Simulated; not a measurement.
# S8Mg2Sc4, r2SCAN: a self-consistent calculation at fixed positions

Program: an electronic-structure code (development build), plane waves with its own PAW datasets. The cell is strained, with displaced atoms. It was generated, and needn't be a real material.

## Input

Lengths are in Å, energies in eV and positions fractional. Keys for the starting density, mixing and convergence are left out.

```yaml
crystal:
  lattice:
    - [-0.044042, 5.198659, 5.264883]
    - [5.186151, 0.092638, 5.128203]
    - [5.399364, 5.275192, -0.120575]
  atoms:
    - { symbol: S, position: [0.37159, 0.413204, 0.364939] }
    - { symbol: S, position: [0.411116, 0.838931, 0.855637] }
    - { symbol: S, position: [0.399176, 0.404008, 0.82854] }
    - { symbol: S, position: [0.878261, 0.413523, 0.827539] }
    - { symbol: S, position: [0.843162, 0.410789, 0.378799] }
    - { symbol: S, position: [0.873892, 0.87215, 0.88732] }
    - { symbol: S, position: [0.401666, 0.85102, 0.388199] }
    - { symbol: S, position: [0.863073, 0.865342, 0.414995] }
    - { symbol: Mg, position: [0.968118, 0.049052, 0.005417] }
    - { symbol: Mg, position: [0.251691, 0.252554, 0.225999] }
    - { symbol: Sc, position: [0.613051, 0.621381, 0.631501] }
    - { symbol: Sc, position: [0.11158, 0.620222, 0.595794] }
    - { symbol: Sc, position: [0.664285, 0.578752, 0.127264] }
    - { symbol: Sc, position: [0.610715, 0.105206, 0.636951] }
kpoints:
  mp_grid: { grid: [3, 3, 3], shift: [0.0, 0.5, 0.0] }
magnetization:
  spin_polarized: false
scf:
  occupations: { method: methfessel_paxton, width: 0.0225 }
  lower_state_search: "off"
hamiltonian:
  pseudopotentials: { kind: paw }
  xc: r2scan
basis:
  ecutwfc: 500
```

## Result

- Free energy: -19687.2501 eV per cell, -1406.2322 eV per atom (its zero depends on the PAW datasets)
- Energy extrapolated to zero smearing: -19687.2501 eV per cell
- Valence electrons: 112
- k-points at the start of the run: 14
- Spin: not polarised

Electrons near each atom are the smooth valence density's integral over a sphere (radii in Å: S 1.32, Mg 1.40, Sc 1.40). The spheres may overlap, only waves up to 11 Å⁻¹ are summed, and the values aren't ionic charges.

| Atom | Electrons |
|---|---|
| S 1 | 5.54 |
| S 2 | 5.50 |
| S 3 | 5.54 |
| S 4 | 5.70 |
| S 5 | 5.55 |
| S 6 | 5.40 |
| S 7 | 5.48 |
| S 8 | 5.61 |
| Mg 9 | 9.15 |
| Mg 10 | 8.98 |
| Sc 11 | 10.08 |
| Sc 12 | 9.85 |
| Sc 13 | 9.65 |
| Sc 14 | 9.53 |

Long-wave Fourier components of the smooth valence density, as the integral over the cell of the density times exp(-iG·r), in electrons:

| h k l | d, Å | Re | Im |
|---|---|---|---|
| 0 0 1 | 6.221 | -6.88 | 6.55 |
| 1 0 0 | 6.102 | -5.95 | 9.66 |
| 1 1 1 | 6.038 | -2.09 | -7.02 |
| 0 1 0 | 5.896 | -10.2 | 4.94 |
| 0 1 1 | 5.308 | -0.65 | -4.49 |
| 1 1 0 | 5.252 | -1.29 | -1.19 |
| 1 0 1 | 5.189 | 0.28 | -0.43 |
| 1 0 -1 | 3.828 | 15.9 | 4.67 |
| 1 1 2 | 3.772 | 14.1 | 6.93 |
| 2 1 1 | 3.699 | 15.3 | -3.62 |
| 0 1 -1 | 3.683 | 16.1 | -7.16 |
| 1 -1 0 | 3.652 | 14.0 | 1.75 |
| 1 2 1 | 3.646 | 13.8 | 1.03 |
| 0 1 2 | 3.263 | 12.1 | 17.2 |

This state isn't known to be the ground state.
